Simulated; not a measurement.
# Tm2Co4, PBE: a self-consistent calculation at fixed positions

Program: an electronic-structure code (development build), plane waves with its own PAW datasets. The cell is strained, with displaced atoms. It was generated, and needn't be a real material.

## Input

Lengths are in Å, energies in eV and positions fractional. Keys for the starting density, mixing and convergence are left out.

```yaml
crystal:
  lattice:
    - [-0.015292, 3.725951, 3.710827]
    - [3.738499, 0.056902, 3.638633]
    - [3.631772, 3.54703, 0.163629]
  atoms:
    - { symbol: Tm, position: [0.030735, 0.009177, 0.945778] }
    - { symbol: Tm, position: [0.296011, 0.227541, 0.229107] }
    - { symbol: Co, position: [0.610261, 0.648264, 0.655141] }
    - { symbol: Co, position: [0.17713, 0.596694, 0.634748] }
    - { symbol: Co, position: [0.545573, 0.650635, 0.123728] }
    - { symbol: Co, position: [0.621602, 0.100699, 0.646786] }
kpoints:
  mp_grid: { grid: [4, 4, 5], shift: [0.0, 0.5, 0.0] }
magnetization:
  spin_polarized: false
scf:
  occupations: { method: fermi_dirac }
  lower_state_search: "off"
hamiltonian:
  pseudopotentials: { kind: paw }
  xc: pbe
basis:
  ecutwfc: 420
```

## Result

- Free energy: -46326.5958 eV per cell, -7721.0993 eV per atom (its zero depends on the PAW datasets)
- Energy extrapolated to zero smearing: -46326.0971 eV per cell
- Valence electrons: 114
- k-points at the start of the run: 40
- Spin: not polarised

Electrons near each atom are the smooth valence density's integral over a sphere (radii in Å: Tm 1.40, Co 1.39). The spheres may overlap, only waves up to 11 Å⁻¹ are summed, and the values aren't ionic charges.

| Atom | Electrons |
|---|---|
| Tm 1 | 21.06 |
| Tm 2 | 21.07 |
| Co 3 | 16.79 |
| Co 4 | 16.70 |
| Co 5 | 16.88 |
| Co 6 | 16.75 |

Long-wave Fourier components of the smooth valence density, as its integral over the cell times exp(-iG·r), in electrons:

| h k l | d, Å | Re | Im |
|---|---|---|---|
| 1 0 0 | 4.294 | -16.3 | -11.1 |
| 1 1 1 | 4.271 | 3.04 | -3.92 |
| 0 1 0 | 4.177 | 3.79 | 3.67 |
| 0 0 1 | 4.018 | 3.64 | 11.9 |
| 0 1 1 | 3.690 | -1.12 | 0.88 |
| 1 0 1 | 3.601 | -4.35 | 2.67 |
| 1 1 0 | 3.586 | 3.13 | -1.31 |
| 2 1 1 | 2.629 | 26.0 | 11.3 |
| 1 -1 0 | 2.623 | 26.2 | 9.13 |
| 1 2 1 | 2.607 | 29.5 | 6.23 |
| 1 0 -1 | 2.538 | 26.2 | -10.3 |
| 1 1 2 | 2.534 | 28.1 | 4.14 |
| 0 1 -1 | 2.461 | 26.8 | -3.42 |
| 0 2 1 | 2.239 | 19.0 | 30.8 |

This state isn't known to be the ground state.
